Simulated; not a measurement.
# KCrTe6Cs2, PBE: a self-consistent calculation at fixed positions

Program: an electronic-structure code (development build), plane waves with its own PAW datasets. The cell is a known structure type with other elements put in, at an estimated volume. It was generated, and needn't be a real material.

## Input

Lengths are in Å, energies in eV and positions fractional. Keys for the starting density, mixing and convergence are left out.

```yaml
crystal:
  lattice:
    - [0.0, 5.356276, 5.356276]
    - [5.356276, 0.0, 5.356276]
    - [5.356276, 5.356276, 0.0]
  atoms:
    - { symbol: K, position: [0.5, 0.5, 0.5] }
    - { symbol: Cr, position: [0.0, 0.0, 0.0] }
    - { symbol: Te, position: [0.785, 0.215, 0.215] }
    - { symbol: Te, position: [0.215, 0.785, 0.215] }
    - { symbol: Te, position: [0.215, 0.785, 0.785] }
    - { symbol: Te, position: [0.785, 0.215, 0.785] }
    - { symbol: Te, position: [0.215, 0.215, 0.785] }
    - { symbol: Te, position: [0.785, 0.785, 0.215] }
    - { symbol: Cs, position: [0.25, 0.25, 0.25] }
    - { symbol: Cs, position: [0.75, 0.75, 0.75] }
kpoints:
  mp_grid: { grid: [3, 3, 3], shift: [0.0, 0.0, 0.0] }
magnetization:
  spin_polarized: false
scf:
  occupations: { method: cold, width: 0.0199 }
  lower_state_search: "off"
hamiltonian:
  pseudopotentials: { kind: paw }
  xc: pbe
basis:
  ecutwfc: 420
```

## Result

- Free energy: -58134.4079 eV per cell, -5813.4408 eV per atom (its zero depends on the PAW datasets)
- Energy extrapolated to zero smearing: -58134.4070 eV per cell
- Valence electrons: 137
- k-points at the start of the run: 4
- Spin: not polarised

Electrons near each atom are the smooth valence density's integral over a sphere (radii in Å: K 1.40, Cr 1.40, Te 1.40, Cs 1.40). The spheres may overlap, only waves up to 11 Å⁻¹ are summed, and the values aren't ionic charges.

| Atom | Electrons |
|---|---|
| K 1 | 8.02 |
| Cr 2 | 15.05 |
| Te 3 | 14.24 |
| Te 4 | 14.24 |
| Te 5 | 14.24 |
| Te 6 | 14.24 |
| Te 7 | 14.24 |
| Te 8 | 14.24 |
| Cs 9 | 6.70 |
| Cs 10 | 6.70 |

Long-wave Fourier components of the smooth valence density, as its integral over the cell times exp(-iG·r), in electrons:

| h k l | d, Å | Re | Im |
|---|---|---|---|
| 0 1 0 | 6.185 | 23.1 | 0.00 |
| 1 0 0 | 6.185 | 23.1 | 0.00 |
| 1 1 1 | 6.185 | 23.1 | 0.00 |
| 0 0 1 | 6.185 | 23.1 | 0.00 |
| 0 1 1 | 5.356 | 36.1 | 0.00 |
| 1 0 1 | 5.356 | 36.1 | 0.00 |
| 1 1 0 | 5.356 | 36.1 | 0.00 |
| 1 -1 0 | 3.788 | 7.38 | 0.00 |
| 1 2 1 | 3.788 | 7.38 | 0.00 |
| 2 1 1 | 3.788 | 7.38 | 0.00 |
| 0 1 -1 | 3.788 | 7.38 | 0.00 |
| 1 0 -1 | 3.788 | 7.38 | 0.00 |
| 1 1 2 | 3.788 | 7.38 | 0.00 |
| 0 2 1 | 3.230 | 1.15 | 0.00 |

This state isn't known to be the ground state.
